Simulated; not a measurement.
# Dy2P2O8, PBE: a self-consistent calculation at fixed positions

Program: an electronic-structure code (development build), plane waves with its own PAW datasets. The cell matches entry 9001656 of the Crystallography Open Database, at 0.994 times its volume per atom.

## Input

Lengths are in Å, energies in eV and positions fractional. Keys for the starting density, mixing and convergence are left out.

```yaml
crystal:
  lattice:
    - [-3.445129, 3.445129, 3.012667]
    - [3.445129, -3.445129, 3.012667]
    - [3.445129, 3.445129, -3.012667]
  atoms:
    - { symbol: Dy, position: [0.875, 0.125, 0.75] }
    - { symbol: Dy, position: [0.125, 0.875, 0.25] }
    - { symbol: P, position: [0.625, 0.375, 0.25] }
    - { symbol: P, position: [0.375, 0.625, 0.75] }
    - { symbol: O, position: [0.2922, 0.2162, 0.076] }
    - { symbol: O, position: [0.2162, 0.6402, 0.924] }
    - { symbol: O, position: [0.6402, 0.2162, 0.424] }
    - { symbol: O, position: [0.2162, 0.2922, 0.576] }
    - { symbol: O, position: [0.7078, 0.7838, 0.924] }
    - { symbol: O, position: [0.7838, 0.7078, 0.424] }
    - { symbol: O, position: [0.3598, 0.7838, 0.576] }
    - { symbol: O, position: [0.7838, 0.3598, 0.076] }
kpoints:
  mp_grid: { grid: [4, 4, 4], shift: [0.0, 0.0, 0.0] }
magnetization:
  spin_polarized: false
scf:
  occupations: { method: fermi_dirac, width: 0.0204 }
  lower_state_search: "off"
hamiltonian:
  pseudopotentials: { kind: paw }
  xc: pbe
basis:
  ecutwfc: 420
```

## Result

- Free energy: -27266.9338 eV per cell, -2272.2445 eV per atom (its zero depends on the PAW datasets)
- Energy extrapolated to zero smearing: -27266.8646 eV per cell
- Valence electrons: 98
- k-points at the start of the run: 13
- Spin: not polarised

Electrons near each atom are the smooth valence density's integral over a sphere (radii in Å: Dy 1.40, P 1.39, O 0.95). The spheres may overlap, only waves up to 11 Å⁻¹ are summed, and the values aren't ionic charges.

| Atom | Electrons |
|---|---|
| Dy 1 | 17.90 |
| Dy 2 | 17.90 |
| P 3 | 9.92 |
| P 4 | 9.92 |
| O 5 | 5.92 |
| O 6 | 5.92 |
| O 7 | 5.92 |
| O 8 | 5.92 |
| O 9 | 5.92 |
| O 10 | 5.92 |
| O 11 | 5.92 |
| O 12 | 5.92 |

Long-wave Fourier components of the smooth valence density, as its integral over the cell times exp(-iG·r), in electrons:

| h k l | d, Å | Re | Im |
|---|---|---|---|
| 0 1 0 | 4.536 | 13.0 | 0.00 |
| 0 1 -1 | 4.536 | -13.0 | 0.00 |
| 1 0 0 | 4.536 | 13.0 | 0.00 |
| 1 0 -1 | 4.536 | 13.0 | 0.00 |
| 1 -1 -1 | 3.445 | 39.6 | 0.00 |
| 1 -1 1 | 3.445 | -39.6 | 0.00 |
| 0 1 1 | 2.744 | 5.27 | 0.00 |
| 0 1 -2 | 2.744 | -5.27 | 0.00 |
| 1 0 1 | 2.744 | -5.27 | 0.00 |
| 1 0 -2 | 2.744 | -5.27 | 0.00 |
| 1 -2 0 | 2.744 | -5.27 | 0.00 |
| 1 -2 1 | 2.744 | -5.27 | 0.00 |
| 2 -1 0 | 2.744 | -5.27 | 0.00 |
| 2 -1 -1 | 2.744 | 5.27 | 0.00 |

A later search on this cell and these settings reached a state 6.7 meV per atom lower, so the state above isn't the ground state.
